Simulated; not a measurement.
# La2Cu2Si2, PBE: a self-consistent calculation at fixed positions

Program: an electronic-structure code (development build), plane waves with its own PAW datasets. The cell is disordered. It was generated, and needn't be a real material.

## Input

Lengths are in Å, energies in eV and positions fractional. Keys for the starting density, mixing and convergence are left out.

```yaml
crystal:
  lattice:
    - [5.406793, 0.236699, -0.261817]
    - [-0.503471, 5.407411, -0.95659]
    - [-0.261909, -0.534758, 4.527176]
  atoms:
    - { symbol: La, position: [0.681242, 0.790392, 0.393561] }
    - { symbol: La, position: [0.155795, 0.403628, 0.262006] }
    - { symbol: Cu, position: [0.63021, 0.196689, 0.082701] }
    - { symbol: Cu, position: [0.206197, 0.000508, 0.576772] }
    - { symbol: Si, position: [0.508098, 0.485653, 0.789867] }
    - { symbol: Si, position: [0.86283, 0.294668, 0.688237] }
kpoints:
  mp_grid: { grid: [4, 4, 4], shift: [0.0, 0.0, 0.5] }
magnetization:
  spin_polarized: false
scf:
  occupations: { method: fermi_dirac }
  lower_state_search: "off"
hamiltonian:
  pseudopotentials: { kind: paw }
  xc: pbe
basis:
  ecutwfc: 420
```

## Result

- Free energy: -27021.5653 eV per cell, -4503.5942 eV per atom (its zero depends on the PAW datasets)
- Energy extrapolated to zero smearing: -27021.5064 eV per cell
- Valence electrons: 68
- k-points at the start of the run: 32
- Spin: not polarised

Electrons near each atom are the smooth valence density's integral over a sphere (radii in Å: La 1.40, Cu 1.40, Si 1.40). The spheres may overlap, only waves up to 11 Å⁻¹ are summed, and the values aren't ionic charges.

| Atom | Electrons |
|---|---|
| La 1 | 8.37 |
| La 2 | 8.41 |
| Cu 3 | 18.59 |
| Cu 4 | 18.42 |
| Si 5 | 3.53 |
| Si 6 | 3.62 |

Long-wave Fourier components of the smooth valence density, as the integral over the cell of the density times exp(-iG·r), in electrons:

| h k l | d, Å | Re | Im |
|---|---|---|---|
| 1 0 0 | 5.370 | -7.01 | -1.26 |
| 0 1 0 | 5.277 | 15.2 | -16.2 |
| 0 0 1 | 4.346 | -6.20 | -6.81 |
| 0 1 -1 | 3.961 | -5.29 | -23.1 |
| 1 -1 0 | 3.912 | -5.52 | -11.9 |
| 1 1 0 | 3.631 | 4.12 | -1.61 |
| 1 0 -1 | 3.609 | -22.4 | 14.3 |
| 1 1 -1 | 3.283 | -9.11 | 18.1 |
| 1 0 1 | 3.187 | -1.90 | 24.2 |
| 1 -1 1 | 3.100 | -8.02 | 11.3 |
| 0 1 1 | 2.962 | -15.1 | -8.63 |
| 1 -1 -1 | 2.747 | -23.9 | -1.64 |
| 2 0 0 | 2.685 | -15.3 | -25.7 |
| 0 2 0 | 2.638 | 1.49 | -3.49 |

This state isn't known to be the ground state.
